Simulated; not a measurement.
# GdCa2Cu3, RPBE: a self-consistent calculation at fixed positions

Program: an electronic-structure code (development build), plane waves with its own PAW datasets. The cell is a known structure type with other elements put in, at an estimated volume. It was generated, and needn't be a real material.

## Input

Lengths are in Å, energies in eV and positions fractional. Keys for the starting density, mixing and convergence are left out.

```yaml
crystal:
  lattice:
    - [3.01254381, 5.21787456, 0.0]
    - [-3.01254381, 5.21787456, 0.0]
    - [0.0, 0.0, 3.60864013]
  atoms:
    - { symbol: Gd, position: [0.0, 0.0, 0.0], spin: -7.0 }
    - { symbol: Ca, position: [0.3333, 0.3334, 0.0] }
    - { symbol: Ca, position: [0.6666, 0.6667, 0.0] }
    - { symbol: Cu, position: [0.5, 0.5, 0.5], spin: 1.0 }
    - { symbol: Cu, position: [0.5, 0.0, 0.5], spin: 1.0 }
    - { symbol: Cu, position: [0.0, 0.5, 0.5], spin: 1.0 }
  symmetry: { detect: false, time_reversal: true }
kpoints:
  mp_grid: { grid: [4, 4, 5], shift: [0.0, 0.0, 0.5] }
magnetization:
  spin_polarized: true
scf:
  occupations: { method: cold, width: 0.0146 }
  lower_state_search: "off"
hamiltonian:
  pseudopotentials: { kind: paw }
  xc: rpbe
basis:
  ecutwfc: 420
```

## Result

- Free energy: -32872.7225 eV per cell, -5478.7871 eV per atom (its zero depends on the PAW datasets)
- Energy extrapolated to zero smearing: -32872.7224 eV per cell
- Valence electrons: 95
- k-points at the start of the run: 42
- Spin: collinear
- Total spin moment of the cell: about -7.2 μB

Electrons near each atom are the smooth valence density's integral over a sphere (radii in Å: Gd 1.40, Ca 1.40, Cu 1.40). The spheres may overlap, only waves up to 11 Å⁻¹ are summed, and the values aren't ionic charges. The spin moments are the program's own, from other spheres that don't overlap.

| Atom | Electrons | Spin moment, μB |
|---|---|---|
| Gd 1 | 15.56 | -7.04 |
| Ca 2 | 9.11 | 0.00 |
| Ca 3 | 9.11 | 0.00 |
| Cu 4 | 18.58 | 0.01 |
| Cu 5 | 18.58 | 0.01 |
| Cu 6 | 18.58 | 0.01 |

Long-wave Fourier components of the smooth valence density, as its integral over the cell times exp(-iG·r), in electrons:

| h k l | d, Å | Re | Im |
|---|---|---|---|
| 0 1 0 | 5.218 | -10.7 | 0.00 |
| 1 0 0 | 5.218 | -10.7 | 0.00 |
| 1 1 0 | 5.218 | -10.7 | 0.00 |
| 0 0 1 | 3.609 | -22.2 | 0.00 |
| 1 -1 0 | 3.013 | 7.00 | 0.01 |
| 1 2 0 | 3.013 | 7.00 | 0.00 |
| 2 1 0 | 3.013 | 7.00 | 0.00 |
| 0 1 1 | 2.968 | 19.2 | 0.00 |
| 0 1 -1 | 2.968 | 19.2 | 0.00 |
| 1 0 1 | 2.968 | 19.2 | 0.00 |
| 1 0 -1 | 2.968 | 19.2 | 0.00 |
| 1 1 1 | 2.968 | 19.2 | 0.00 |
| 1 1 -1 | 2.968 | 19.2 | 0.00 |
| 0 2 0 | 2.609 | 44.7 | 0.00 |

This state isn't known to be the ground state.
